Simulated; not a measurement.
# SnH4, a composed functional: a self-consistent calculation at fixed positions

Program: an electronic-structure code (development build), plane waves with its own PAW datasets. The system is an isolated atom, molecule or cluster in a periodic box.

## Input

Lengths are in Å, energies in eV and positions fractional. Keys for the starting density, mixing and convergence are left out.

```yaml
crystal:
  lattice:
    - [13.658107, 0.0, 0.0]
    - [0.0, 13.621544, 0.0]
    - [0.0, 0.0, 13.353254]
  atoms:
    - { symbol: Sn, position: [0.509302604, 0.52109969, 0.50756943] }
    - { symbol: H, position: [0.524054077, 0.597958449, 0.41011929] }
    - { symbol: H, position: [0.400965303, 0.542810902, 0.56182727] }
    - { symbol: H, position: [0.599034697, 0.534316568, 0.58988071] }
    - { symbol: H, position: [0.508676591, 0.402041551, 0.465975527] }
kpoints:
  mp_grid: { grid: [1, 1, 1], shift: [0.0, 0.0, 0.0] }
magnetization:
  spin_polarized: false
scf:
  occupations: { method: fermi_dirac, width: 0.026 }
  lower_state_search: "off"
hamiltonian:
  pseudopotentials: { kind: paw }
  xc: { exchange: r2scan, correlation: pbe }
basis:
  ecutwfc: 500
```

## Result

- Free energy: -6101.2092 eV per cell, -1220.2418 eV per atom (its zero depends on the PAW datasets)
- Energy extrapolated to zero smearing: -6101.2092 eV per cell
- Valence electrons: 18
- k-points at the start of the run: 1
- Spin: not polarised

Electrons near each atom are the smooth valence density's integral over a sphere (radii in Å: Sn 1.40, H 0.66). The spheres may overlap, only waves up to 11 Å⁻¹ are summed, and the values aren't ionic charges.

| Atom | Electrons |
|---|---|
| Sn 1 | 12.65 |
| H 2 | 0.68 |
| H 3 | 0.69 |
| H 4 | 0.69 |
| H 5 | 0.67 |

Long-wave Fourier components of the smooth valence density, as its integral over the cell times exp(-iG·r), in electrons:

| h k l | d, Å | Re | Im |
|---|---|---|---|
| 1 0 0 | 13.658 | -17.1 | 0.99 |
| 0 1 0 | 13.621 | -16.9 | 2.25 |
| 0 0 1 | 13.353 | -17.0 | 0.80 |
| 1 1 0 | 9.645 | 15.9 | -3.01 |
| 1 -1 0 | 9.645 | 16.2 | 1.17 |
| 1 0 1 | 9.548 | 16.1 | -1.49 |
| 1 0 -1 | 9.548 | 16.2 | -0.28 |
| 0 1 1 | 9.536 | 15.9 | -2.94 |
| 0 1 -1 | 9.536 | 16.1 | -1.16 |
| 1 1 1 | 7.819 | -15.0 | 3.46 |
| 1 1 -1 | 7.819 | -15.3 | 2.00 |
| 1 -1 1 | 7.819 | -15.4 | -0.41 |
| 1 -1 -1 | 7.819 | -15.3 | -1.75 |
| 2 0 0 | 6.829 | 14.6 | -1.82 |

This state isn't known to be the ground state.
